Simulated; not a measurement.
# Lu2Cr2O8, r2SCAN: a self-consistent calculation at fixed positions

Program: an electronic-structure code (development build), plane waves with its own PAW datasets. The cell is a known structure type with other elements put in, at an estimated volume. It was generated, and needn't be a real material.

## Input

Lengths are in Å, energies in eV and positions fractional. Keys for the starting density, mixing and convergence are left out.

```yaml
crystal:
  lattice:
    - [0.0, 5.10612653, 0.0]
    - [5.10612653, 0.0, 0.0]
    - [2.55306327, 2.55306327, -5.58574312]
  atoms:
    - { symbol: Lu, position: [0.875, 0.625, 0.75] }
    - { symbol: Lu, position: [0.125, 0.375, 0.25] }
    - { symbol: Cr, position: [0.375, 0.125, 0.75] }
    - { symbol: Cr, position: [0.625, 0.875, 0.25] }
    - { symbol: O, position: [0.2158, 0.3579, 0.5822] }
    - { symbol: O, position: [0.8579, 0.202, 0.0822] }
    - { symbol: O, position: [0.702, 0.0599, 0.5822] }
    - { symbol: O, position: [0.5599, 0.7158, 0.0822] }
    - { symbol: O, position: [0.7842, 0.6421, 0.4178] }
    - { symbol: O, position: [0.1421, 0.798, 0.9178] }
    - { symbol: O, position: [0.298, 0.9401, 0.4178] }
    - { symbol: O, position: [0.4401, 0.2842, 0.9178] }
kpoints:
  mp_grid: { grid: [4, 4, 3], shift: [0.5, 0.5, 0.5] }
magnetization:
  spin_polarized: false
scf:
  occupations: { method: fermi_dirac }
  lower_state_search: "off"
hamiltonian:
  pseudopotentials: { kind: paw }
  xc: r2scan
basis:
  ecutwfc: 500
```

## Result

- Free energy: -40812.7542 eV per cell, -3401.0629 eV per atom (its zero depends on the PAW datasets)
- Energy extrapolated to zero smearing: -40812.5962 eV per cell
- Valence electrons: 126
- k-points at the start of the run: 24
- Spin: not polarised

Electrons near each atom are the smooth valence density's integral over a sphere (radii in Å: Lu 1.40, Cr 1.40, O 0.95). The spheres may overlap, only waves up to 11 Å⁻¹ are summed, and the values aren't ionic charges.

| Atom | Electrons |
|---|---|
| Lu 1 | 22.71 |
| Lu 2 | 22.71 |
| Cr 3 | 15.57 |
| Cr 4 | 15.57 |
| O 5 | 5.73 |
| O 6 | 5.73 |
| O 7 | 5.73 |
| O 8 | 5.73 |
| O 9 | 5.73 |
| O 10 | 5.73 |
| O 11 | 5.73 |
| O 12 | 5.73 |

Long-wave Fourier components of the smooth valence density, as its integral over the cell times exp(-iG·r), in electrons:

| h k l | d, Å | Re | Im |
|---|---|---|---|
| 0 1 0 | 4.644 | -9.01 | 0.00 |
| 1 0 0 | 4.644 | 9.01 | 0.00 |
| 0 1 1 | 4.644 | -9.01 | 0.00 |
| 1 0 1 | 4.644 | -9.01 | 0.00 |
| 1 1 0 | 3.032 | -53.3 | 0.00 |
| 1 1 2 | 3.032 | 53.3 | 0.00 |
| 1 -1 1 | 3.032 | 53.3 | 0.00 |
| 1 -1 -1 | 3.032 | -53.3 | 0.00 |
| 0 1 2 | 3.009 | 4.45 | 0.00 |
| 0 1 -1 | 3.009 | 4.45 | 0.00 |
| 1 0 2 | 3.009 | -4.45 | 0.00 |
| 1 0 -1 | 3.009 | 4.45 | 0.00 |
| 0 0 2 | 2.793 | -32.8 | 0.00 |
| 0 2 1 | 2.553 | 26.8 | 0.00 |

This state isn't known to be the ground state.
